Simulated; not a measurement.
# Al3Y3Ga2Ni, r2SCAN: a self-consistent calculation at fixed positions

Program: an electronic-structure code (development build), plane waves with its own PAW datasets. The cell is a known structure type with other elements put in, then strained and with its atoms displaced. It was generated, and needn't be a real material.

## Input

Lengths are in Å, energies in eV and positions fractional. Keys for the starting density, mixing and convergence are left out.

```yaml
crystal:
  lattice:
    - [3.504549, 6.065456, 0.023794]
    - [-3.591892, 6.115884, 0.020521]
    - [0.001958, 0.015306, 4.211039]
  atoms:
    - { symbol: Al, position: [0.268077, 0.744084, 0.514849] }
    - { symbol: Al, position: [0.737893, 0.009418, 0.471295] }
    - { symbol: Al, position: [0.975679, 0.247753, 0.489005] }
    - { symbol: "Y", position: [0.644574, 0.391369, 0.953885] }
    - { symbol: "Y", position: [0.400353, 0.025351, 0.983892] }
    - { symbol: "Y", position: [0.036734, 0.599061, 0.960358] }
    - { symbol: Ga, position: [0.34855, 0.323452, 0.491834] }
    - { symbol: Ga, position: [0.691233, 0.642817, 0.479972] }
    - { symbol: Ni, position: [0.003819, 0.991825, 0.009407] }
kpoints:
  mp_grid: { grid: [3, 3, 4], shift: [0.0, 0.5, 0.5] }
magnetization:
  spin_polarized: false
scf:
  occupations: { method: fermi_dirac, width: 0.022 }
  lower_state_search: "off"
hamiltonian:
  pseudopotentials: { kind: paw }
  xc: r2scan
basis:
  ecutwfc: 500
```

## Result

- Free energy: -26631.6191 eV per cell, -2959.0688 eV per atom (its zero depends on the PAW datasets)
- Energy extrapolated to zero smearing: -26631.6165 eV per cell
- Valence electrons: 86
- k-points at the start of the run: 18
- Spin: not polarised

Electrons near each atom are the smooth valence density's integral over a sphere (radii in Å: Al 1.40, Y 1.40, Ga 1.40, Ni 1.38). The spheres may overlap, only waves up to 11 Å⁻¹ are summed, and the values aren't ionic charges.

| Atom | Electrons |
|---|---|
| Al 1 | 2.00 |
| Al 2 | 2.07 |
| Al 3 | 2.10 |
| Y 4 | 8.97 |
| Y 5 | 8.84 |
| Y 6 | 8.89 |
| Ga 7 | 12.30 |
| Ga 8 | 12.27 |
| Ni 9 | 17.62 |

Long-wave Fourier components of the smooth valence density, as its integral over the cell times exp(-iG·r), in electrons:

| h k l | d, Å | Re | Im |
|---|---|---|---|
| 0 1 0 | 6.170 | 0.80 | -2.47 |
| 1 0 0 | 6.094 | 3.31 | 1.11 |
| 1 1 0 | 6.090 | 2.55 | 1.25 |
| 0 0 1 | 4.211 | 11.5 | 1.61 |
| 1 -1 0 | 3.548 | 22.6 | -16.7 |
| 1 2 0 | 3.546 | 22.7 | -6.25 |
| 2 1 0 | 3.502 | 31.0 | 11.9 |
| 0 1 1 | 3.483 | 21.6 | -1.27 |
| 1 1 1 | 3.475 | 18.6 | 0.89 |
| 0 1 -1 | 3.474 | 20.1 | 2.80 |
| 1 0 1 | 3.472 | 20.7 | -2.15 |
| 1 0 -1 | 3.457 | 20.1 | -1.56 |
| 1 1 -1 | 3.452 | 20.5 | 0.41 |
| 0 2 0 | 3.085 | 13.3 | -1.87 |

This state isn't known to be the ground state.
